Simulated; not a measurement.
# Pb4P4, a composed functional: a self-consistent calculation at fixed positions

Program: an electronic-structure code (development build), plane waves with its own PAW datasets. The cell is a known structure type with other elements put in, at an estimated volume, with no exact symmetry. It was generated, and needn't be a real material.

## Input

Lengths are in Å, energies in eV and positions fractional. Keys for the starting density, mixing and convergence are left out.

```yaml
crystal:
  lattice:
    - [2.11207255, 3.67035918, -0.00704423]
    - [-2.1029732, 3.66510599, -0.00617743]
    - [-0.002934, -0.02582044, 14.33572216]
  atoms:
    - { symbol: Pb, position: [0.299961, 0.297036, 0.074067] }
    - { symbol: Pb, position: [0.734559, 0.685028, 0.619091] }
    - { symbol: Pb, position: [0.370187, 0.281525, 0.395561] }
    - { symbol: Pb, position: [0.65233, 0.764042, 0.88106] }
    - { symbol: P, position: [0.14262, 0.906025, 0.979753] }
    - { symbol: P, position: [0.067031, 0.918283, 0.457153] }
    - { symbol: P, position: [0.589547, 0.635575, 0.257576] }
    - { symbol: P, position: [0.252012, 0.38258, 0.739073] }
kpoints:
  mp_grid: { grid: [5, 5, 2], shift: [0.5, 0.0, 0.5] }
magnetization:
  spin_polarized: false
scf:
  occupations: { method: gaussian, width: 0.1923 }
  lower_state_search: "off"
hamiltonian:
  pseudopotentials: { kind: paw }
  xc: { exchange: rpbe, correlation: none }
basis:
  ecutwfc: 420
```

## Result

- Free energy: -50103.2549 eV per cell, -6262.9069 eV per atom (its zero depends on the PAW datasets)
- Energy extrapolated to zero smearing: -50103.1978 eV per cell
- Valence electrons: 76
- k-points at the start of the run: 25
- Spin: not polarised

Electrons near each atom are the smooth valence density's integral over a sphere (radii in Å: Pb 1.40, P 1.39). The spheres may overlap, only waves up to 11 Å⁻¹ are summed, and the values aren't ionic charges.

| Atom | Electrons |
|---|---|
| Pb 1 | 12.03 |
| Pb 2 | 11.93 |
| Pb 3 | 12.08 |
| Pb 4 | 12.06 |
| P 5 | 4.74 |
| P 6 | 4.48 |
| P 7 | 4.00 |
| P 8 | 4.28 |

Long-wave Fourier components of the smooth valence density, as its integral over the cell times exp(-iG·r), in electrons:

| h k l | d, Å | Re | Im |
|---|---|---|---|
| 0 0 1 | 14.336 | 0.95 | 3.39 |
| 0 0 2 | 7.168 | 11.4 | 5.01 |
| 0 0 3 | 4.779 | 7.88 | -4.75 |
| 1 1 0 | 3.668 | -24.1 | 2.45 |
| 1 0 0 | 3.659 | -13.0 | -3.19 |
| 0 1 0 | 3.651 | -6.19 | 2.69 |
| 0 0 4 | 3.584 | -19.3 | -0.46 |
| 1 1 -1 | 3.556 | -10.6 | 4.10 |
| 1 1 1 | 3.550 | 6.19 | -8.59 |
| 1 0 -1 | 3.547 | 13.3 | -6.84 |
| 1 0 1 | 3.543 | -15.8 | -1.89 |
| 0 1 -1 | 3.539 | 19.0 | 0.23 |
| 0 1 1 | 3.537 | -14.3 | -0.14 |
| 1 1 -2 | 3.270 | 0.77 | 1.17 |

This state isn't known to be the ground state.
